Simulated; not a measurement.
# Rb4In2As4, r2SCAN: a self-consistent calculation at fixed positions

Program: an electronic-structure code (development build), plane waves with its own PAW datasets. The cell is a known structure type with other elements put in, then strained and with its atoms displaced. It was generated, and needn't be a real material.

## Input

Lengths are in Å, energies in eV and positions fractional. Keys for the starting density, mixing and convergence are left out.

```yaml
crystal:
  lattice:
    - [0.007869, -0.048145, 6.849994]
    - [7.079186, -3.653373, 3.458765]
    - [7.278397, 4.041586, -3.442925]
  atoms:
    - { symbol: Rb, position: [0.346035, 0.999336, 0.697891] }
    - { symbol: Rb, position: [0.6746, 0.973248, 0.312972] }
    - { symbol: Rb, position: [0.157071, 0.701004, 0.011947] }
    - { symbol: Rb, position: [0.843374, 0.303664, 0.983401] }
    - { symbol: In, position: [0.236569, 0.501775, 0.489423] }
    - { symbol: In, position: [0.747988, 0.501545, 0.493954] }
    - { symbol: As, position: [0.326097, 0.781436, 0.420341] }
    - { symbol: As, position: [0.701835, 0.21274, 0.583711] }
    - { symbol: As, position: [0.197937, 0.409355, 0.80205] }
    - { symbol: As, position: [0.828149, 0.579403, 0.224528] }
kpoints:
  mp_grid: { grid: [4, 3, 3], shift: [0.0, 0.5, 0.5] }
magnetization:
  spin_polarized: false
scf:
  occupations: { method: gaussian, width: 0.0271 }
  lower_state_search: "off"
hamiltonian:
  pseudopotentials: { kind: paw }
  xc: r2scan
basis:
  ecutwfc: 500
```

## Result

- Free energy: -43798.1745 eV per cell, -4379.8175 eV per atom (its zero depends on the PAW datasets)
- Energy extrapolated to zero smearing: -43798.1703 eV per cell
- Valence electrons: 122
- k-points at the start of the run: 19
- Spin: not polarised

Electrons near each atom are the smooth valence density's integral over a sphere (radii in Å: Rb 1.40, In 1.40, As 1.40). The spheres may overlap, only waves up to 11 Å⁻¹ are summed, and the values aren't ionic charges.

| Atom | Electrons |
|---|---|
| Rb 1 | 7.46 |
| Rb 2 | 7.47 |
| Rb 3 | 7.46 |
| Rb 4 | 7.46 |
| In 5 | 11.52 |
| In 6 | 11.57 |
| As 7 | 14.03 |
| As 8 | 14.01 |
| As 9 | 13.90 |
| As 10 | 14.07 |

Long-wave Fourier components of the smooth valence density, as its integral over the cell times exp(-iG·r), in electrons:

| h k l | d, Å | Re | Im |
|---|---|---|---|
| 0 1 1 | 7.171 | 31.7 | 0.38 |
| 0 0 1 | 6.898 | -30.9 | -1.05 |
| 0 1 0 | 6.595 | -30.6 | 0.81 |
| 1 1 0 | 6.188 | 0.01 | -0.87 |
| 1 0 -1 | 6.174 | -0.75 | -1.51 |
| 1 1 -1 | 5.135 | -1.32 | 0.35 |
| 1 0 0 | 5.064 | 1.74 | 0.49 |
| 1 0 -2 | 4.244 | -23.8 | -0.35 |
| 1 1 1 | 4.213 | -22.6 | 4.36 |
| 0 1 2 | 4.155 | -23.0 | -5.00 |
| 1 2 0 | 4.109 | 24.2 | -1.62 |
| 1 -1 -1 | 4.065 | 24.3 | -1.62 |
| 0 2 1 | 3.957 | -23.5 | 0.07 |
| 1 2 1 | 3.925 | 0.03 | 0.54 |

This state isn't known to be the ground state.
